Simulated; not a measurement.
# Cu2Sc2O4, a composed functional: a self-consistent calculation at fixed positions

Program: an electronic-structure code (development build), plane waves with its own PAW datasets. The cell matches entry 4000168 of the Crystallography Open Database, at 0.976 times its volume per atom.

## Input

Lengths are in Å, energies in eV and positions fractional. Keys for the starting density, mixing and convergence are left out.

```yaml
crystal:
  lattice:
    - [3.22085587, 0.0, 0.0]
    - [-1.61042794, 2.7893453, 0.0]
    - [0.0, 0.0, 11.34322116]
  atoms:
    - { symbol: Cu, position: [0.3333, 0.6667, 0.25] }
    - { symbol: Cu, position: [0.6666, 0.3333, 0.75] }
    - { symbol: Sc, position: [0.0, 0.0, 0.0] }
    - { symbol: Sc, position: [0.0, 0.0, 0.5] }
    - { symbol: O, position: [0.3333, 0.6667, 0.09] }
    - { symbol: O, position: [0.6666, 0.3333, 0.59] }
    - { symbol: O, position: [0.3333, 0.6667, 0.41] }
    - { symbol: O, position: [0.6667, 0.3334, 0.91] }
kpoints:
  mp_grid: { grid: [6, 6, 2], shift: [0.0, 0.0, 0.5] }
magnetization:
  spin_polarized: false
scf:
  occupations: { method: fermi_dirac }
  lower_state_search: "off"
hamiltonian:
  pseudopotentials: { kind: paw }
  xc: { exchange: r2scan, correlation: pbesol }
basis:
  ecutwfc: 500
```

## Result

- Free energy: -19850.4673 eV per cell, -2481.3084 eV per atom (its zero depends on the PAW datasets)
- Energy extrapolated to zero smearing: -19850.4673 eV per cell
- Valence electrons: 84
- k-points at the start of the run: 36
- Spin: not polarised

Electrons near each atom are the smooth valence density's integral over a sphere (radii in Å: Cu 1.40, Sc 1.40, O 0.95). The spheres may overlap, only waves up to 11 Å⁻¹ are summed, and the values aren't ionic charges.

| Atom | Electrons |
|---|---|
| Cu 1 | 19.07 |
| Cu 2 | 19.07 |
| Sc 3 | 9.91 |
| Sc 4 | 9.91 |
| O 5 | 5.84 |
| O 6 | 5.84 |
| O 7 | 5.84 |
| O 8 | 5.84 |

Long-wave Fourier components of the smooth valence density, as its integral over the cell times exp(-iG·r), in electrons:

| h k l | d, Å | Re | Im |
|---|---|---|---|
| 0 0 2 | 5.672 | -7.29 | 0.00 |
| 0 0 4 | 2.836 | 29.4 | 0.00 |
| 0 1 0 | 2.789 | -11.0 | 0.00 |
| 1 -1 0 | 2.789 | -11.0 | -0.01 |
| 1 0 0 | 2.789 | -11.0 | -0.01 |
| 0 1 1 | 2.709 | 31.8 | 0.00 |
| 0 1 -1 | 2.709 | -31.8 | 0.00 |
| 1 -1 1 | 2.709 | 31.8 | 0.01 |
| 1 -1 -1 | 2.709 | -31.8 | -0.01 |
| 1 0 1 | 2.709 | -31.8 | -0.01 |
| 1 0 -1 | 2.709 | 31.8 | 0.01 |
| 0 1 2 | 2.503 | 20.5 | 0.00 |
| 0 1 -2 | 2.503 | 20.5 | 0.00 |
| 1 -1 2 | 2.503 | 20.5 | 0.00 |

This state isn't known to be the ground state.
